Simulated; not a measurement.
# Ga2F6, a composed functional: a self-consistent calculation at fixed positions

Program: an electronic-structure code (development build), plane waves with its own PAW datasets. The cell is a slab in vacuum. It was generated, and needn't be a real material.

## Input

Lengths are in Å, energies in eV and positions fractional. Keys for the starting density, mixing and convergence are left out.

```yaml
crystal:
  lattice:
    - [5.133129, 0.0, 0.0]
    - [-2.605521, -4.40971, 0.0]
    - [0.0, 0.0, 11.872315]
  atoms:
    - { symbol: Ga, position: [0.822935, 0.228875, 0.199927] }
    - { symbol: Ga, position: [0.476715, 0.520971, 0.022923] }
    - { symbol: F, position: [0.069059, 0.327747, 0.07086] }
    - { symbol: F, position: [0.096891, 0.58191, 0.279671] }
    - { symbol: F, position: [0.620826, 0.43666, 0.14888] }
    - { symbol: F, position: [0.571003, 0.149725, 0.31707] }
    - { symbol: F, position: [0.562699, 0.904074, 0.104935] }
    - { symbol: F, position: [0.034166, 0.040978, 0.244302] }
kpoints:
  mp_grid: { grid: [4, 4, 1], shift: [0.5, 0.0, 0.0] }
magnetization:
  spin_polarized: false
scf:
  occupations: { method: fermi_dirac }
  lower_state_search: "off"
hamiltonian:
  pseudopotentials: { kind: paw }
  xc: { exchange: rpw86, correlation: lyp }
basis:
  ecutwfc: 420
```

## Result

- Free energy: -12522.2076 eV per cell, -1565.2760 eV per atom (its zero depends on the PAW datasets)
- Energy extrapolated to zero smearing: -12522.0650 eV per cell
- Valence electrons: 68
- k-points at the start of the run: 8
- Spin: not polarised

Electrons near each atom are the smooth valence density's integral over a sphere (radii in Å: Ga 1.40, F 0.96). The spheres may overlap, only waves up to 11 Å⁻¹ are summed, and the values aren't ionic charges.

| Atom | Electrons |
|---|---|
| Ga 1 | 13.49 |
| Ga 2 | 12.26 |
| F 3 | 6.74 |
| F 4 | 6.54 |
| F 5 | 6.73 |
| F 6 | 6.58 |
| F 7 | 6.71 |
| F 8 | 6.59 |

Long-wave Fourier components of the smooth valence density, as its integral over the cell times exp(-iG·r), in electrons:

| h k l | d, Å | Re | Im |
|---|---|---|---|
| 0 0 1 | 11.872 | 27.9 | -46.6 |
| 0 0 2 | 5.936 | -11.6 | -20.8 |
| 1 -1 0 | 4.453 | -5.30 | 12.4 |
| 1 0 0 | 4.419 | -4.73 | 9.65 |
| 0 1 0 | 4.410 | -8.15 | -16.9 |
| 1 -1 1 | 4.170 | 14.4 | 23.6 |
| 1 -1 -1 | 4.170 | 3.95 | 0.39 |
| 1 0 1 | 4.142 | 0.66 | -1.15 |
| 1 0 -1 | 4.142 | -18.9 | 7.04 |
| 0 1 1 | 4.134 | -26.4 | -5.13 |
| 0 1 -1 | 4.134 | 2.78 | -2.77 |
| 0 0 3 | 3.957 | 2.70 | 1.09 |
| 1 -1 2 | 3.562 | 26.6 | 2.67 |
| 1 -1 -2 | 3.562 | 6.61 | 9.06 |

This state isn't known to be the ground state.
